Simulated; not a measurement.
# CdSe, a composed functional: a self-consistent calculation at fixed positions

Program: an electronic-structure code (development build), plane waves with its own PAW datasets. The cell is a known structure type with other elements put in, at an estimated volume. It was generated, and needn't be a real material.

## Input

Lengths are in Å, energies in eV and positions fractional. Keys for the starting density, mixing and convergence are left out.

```yaml
crystal:
  lattice:
    - [0.0, 3.042591, 3.042591]
    - [3.042591, 0.0, 3.042591]
    - [3.042591, 3.042591, 0.0]
  atoms:
    - { symbol: Cd, position: [0.0, 0.0, 0.0] }
    - { symbol: Se, position: [0.25, 0.25, 0.25] }
kpoints:
  mp_grid: { grid: [5, 5, 5], shift: [0.0, 0.0, 0.0] }
magnetization:
  spin_polarized: false
scf:
  occupations: { method: cold, width: 0.2631 }
  lower_state_search: "off"
hamiltonian:
  pseudopotentials: { kind: paw }
  xc: { exchange: r2scan, correlation: pbe }
basis:
  ecutwfc: 500
```

## Result

- Free energy: -13747.0789 eV per cell, -6873.5394 eV per atom (its zero depends on the PAW datasets)
- Energy extrapolated to zero smearing: -13747.0789 eV per cell
- Valence electrons: 36
- k-points at the start of the run: 10
- Spin: not polarised

Electrons near each atom are the smooth valence density's integral over a sphere (radii in Å: Cd 1.40, Se 1.40). The spheres may overlap, only waves up to 11 Å⁻¹ are summed, and the values aren't ionic charges.

| Atom | Electrons |
|---|---|
| Cd 1 | 18.73 |
| Se 2 | 15.14 |

Long-wave Fourier components of the smooth valence density, as its integral over the cell times exp(-iG·r), in electrons:

| h k l | d, Å | Re | Im |
|---|---|---|---|
| 0 0 1 | 3.513 | 14.7 | -12.0 |
| 0 1 0 | 3.513 | 14.7 | -12.0 |
| 1 0 0 | 3.513 | 14.7 | -12.0 |
| 1 1 1 | 3.513 | 14.7 | 12.0 |
| 0 1 1 | 3.043 | 2.57 | 0.00 |
| 1 0 1 | 3.043 | 2.57 | 0.00 |
| 1 1 0 | 3.043 | 2.57 | 0.00 |
| 0 1 -1 | 2.151 | 18.4 | 0.00 |
| 1 0 -1 | 2.151 | 18.4 | 0.00 |
| 1 1 2 | 2.151 | 18.4 | 0.00 |
| 1 -1 0 | 2.151 | 18.4 | 0.00 |
| 1 2 1 | 2.151 | 18.4 | 0.00 |
| 2 1 1 | 2.151 | 18.4 | 0.00 |
| 1 1 -1 | 1.835 | 8.28 | -7.04 |

This state isn't known to be the ground state.
